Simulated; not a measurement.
# PbVO3In, PBE: a self-consistent calculation at fixed positions

Program: an electronic-structure code (development build), plane waves with its own PAW datasets. The cell is a crystal's, with a point defect. It was generated, and needn't be a real material.

## Input

Lengths are in Å, energies in eV and positions fractional. Keys for the starting density, mixing and convergence are left out.

```yaml
crystal:
  lattice:
    - [4.27848, 0.037505, -0.07527]
    - [0.037505, 4.527562, -0.014392]
    - [-0.092024, -0.017596, 5.213037]
  atoms:
    - { symbol: Pb, position: [0.02647, 0.017351, 0.002482] }
    - { symbol: V, position: [0.521909, 0.460137, 0.58295], spin: 2.0 }
    - { symbol: O, position: [0.477147, 0.493997, 0.238399] }
    - { symbol: O, position: [0.433153, 0.007262, 0.698595] }
    - { symbol: O, position: [0.957309, 0.529572, 0.69424] }
    - { symbol: In, position: [0.122531, 0.027673, 0.471809] }
kpoints:
  mp_grid: { grid: [4, 4, 4], shift: [0.5, 0.5, 0.0] }
magnetization:
  spin_polarized: true
scf:
  occupations: { method: fermi_dirac, width: 0.0286 }
hamiltonian:
  pseudopotentials: { kind: paw }
  xc: pbe
total_charge: -1
basis:
  ecutwfc: 420
```

## Result

- Free energy: -22104.1545 eV per cell, -3684.0258 eV per atom (its zero depends on the PAW datasets)
- Energy extrapolated to zero smearing: -22104.1501 eV per cell
- Valence electrons: 59
- k-points at the start of the run: 32
- Spin: collinear
- Total spin moment of the cell: about 2.3 μB

Electrons near each atom are the smooth valence density's integral over a sphere (radii in Å: Pb 1.40, V 1.40, O 0.95, In 1.40). The spheres may overlap, only waves up to 11 Å⁻¹ are summed, and the values aren't ionic charges. The spin moments are the program's own, from other spheres that don't overlap.

| Atom | Electrons | Spin moment, μB |
|---|---|---|
| Pb 1 | 12.19 | 0.01 |
| V 2 | 12.66 | 1.47 |
| O 3 | 5.59 | -0.04 |
| O 4 | 5.83 | 0.01 |
| O 5 | 5.60 | 0.00 |
| In 6 | 12.44 | 0.01 |

Long-wave Fourier components of the smooth valence density, as its integral over the cell times exp(-iG·r), in electrons:

| h k l | d, Å | Re | Im |
|---|---|---|---|
| 0 0 1 | 5.210 | -12.1 | 8.20 |
| 0 1 0 | 4.527 | 4.68 | -4.89 |
| 1 0 0 | 4.276 | 1.81 | -8.32 |
| 0 1 -1 | 3.428 | 7.62 | 3.25 |
| 0 1 1 | 3.407 | 7.62 | 1.26 |
| 1 0 -1 | 3.364 | 11.2 | 3.95 |
| 1 0 1 | 3.250 | 7.55 | 2.59 |
| 1 1 0 | 3.135 | 16.4 | -8.69 |
| 1 -1 0 | 3.083 | 18.3 | -11.5 |
| 1 1 -1 | 2.723 | -2.34 | 12.4 |
| 1 -1 -1 | 2.678 | -7.01 | 15.9 |
| 1 1 1 | 2.651 | -0.28 | -5.22 |
| 1 -1 1 | 2.629 | 2.16 | -1.59 |
| 0 0 2 | 2.605 | 5.79 | -9.91 |

This state isn't known to be the ground state.
